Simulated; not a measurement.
# Ag2S4Fe2, r2SCAN: a self-consistent calculation at fixed positions

Program: an electronic-structure code (development build), plane waves with its own PAW datasets. The cell matches entry 1509337 of the Crystallography Open Database, at 1.038 times its volume per atom.

## Input

Lengths are in Å, energies in eV and positions fractional. Keys for the starting density, mixing and convergence are left out.

```yaml
crystal:
  lattice:
    - [-2.86505705, 2.86505705, 5.2137964]
    - [2.86505705, -2.86505705, 5.2137964]
    - [2.86505705, 2.86505705, -5.2137964]
  atoms:
    - { symbol: Ag, position: [0.0, 0.0, 0.0] }
    - { symbol: Ag, position: [0.75, 0.25, 0.5] }
    - { symbol: S, position: [0.375, 0.415, 0.54] }
    - { symbol: S, position: [0.585, 0.125, 0.96] }
    - { symbol: S, position: [0.875, 0.835, 0.46] }
    - { symbol: S, position: [0.165, 0.625, 0.04] }
    - { symbol: Fe, position: [0.5, 0.5, 0.0] }
    - { symbol: Fe, position: [0.25, 0.75, 0.5] }
kpoints:
  mp_grid: { grid: [4, 4, 5], shift: [0.0, 0.0, 0.0] }
magnetization:
  spin_polarized: true
scf:
  occupations: { method: fermi_dirac }
hamiltonian:
  pseudopotentials: { kind: paw }
  xc: r2scan
basis:
  ecutwfc: 500
```

## Result

- Free energy: -27806.4294 eV per cell, -3475.8037 eV per atom (its zero depends on the PAW datasets)
- Energy extrapolated to zero smearing: -27806.4264 eV per cell
- Valence electrons: 94
- k-points at the start of the run: 42 (the crystal's symmetry wasn't imposed)
- Spin: collinear
- Total spin moment of the cell: about 0.0 μB

Electrons near each atom are the smooth valence density's integral over a sphere (radii in Å: Ag 1.40, S 1.32, Fe 1.40). The spheres may overlap, only waves up to 11 Å⁻¹ are summed, and the values aren't ionic charges. The spin moments are the program's own, from other spheres that don't overlap.

| Atom | Electrons | Spin moment, μB |
|---|---|---|
| Ag 1 | 18.02 | 0.00 |
| Ag 2 | 18.02 | 0.00 |
| S 3 | 5.45 | 0.00 |
| S 4 | 5.45 | 0.00 |
| S 5 | 5.45 | 0.00 |
| S 6 | 5.45 | 0.00 |
| Fe 7 | 15.50 | -3.47 |
| Fe 8 | 15.50 | 3.47 |

Long-wave Fourier components of the smooth valence density, as its integral over the cell times exp(-iG·r), in electrons:

| h k l | d, Å | Re | Im |
|---|---|---|---|
| 0 1 0 | 5.022 | 0.80 | -0.80 |
| 0 1 -1 | 5.022 | 0.80 | 0.80 |
| 1 0 0 | 5.022 | 0.80 | 0.80 |
| 1 0 -1 | 5.022 | 0.80 | -0.80 |
| 0 2 -1 | 3.199 | 49.6 | -11.3 |
| 1 1 0 | 3.199 | 49.6 | 11.3 |
| 1 1 -2 | 3.199 | 49.6 | 11.3 |
| 2 0 -1 | 3.199 | 49.6 | -11.3 |
| 1 2 -2 | 2.972 | 2.32 | -2.32 |
| 1 2 -1 | 2.972 | 2.32 | 2.32 |
| 2 1 -2 | 2.972 | 2.32 | 2.32 |
| 2 1 -1 | 2.972 | 2.32 | -2.32 |
| 1 -1 1 | 2.865 | 37.4 | 0.00 |
| 1 -1 -1 | 2.865 | 37.4 | 0.00 |

This state isn't known to be the ground state.
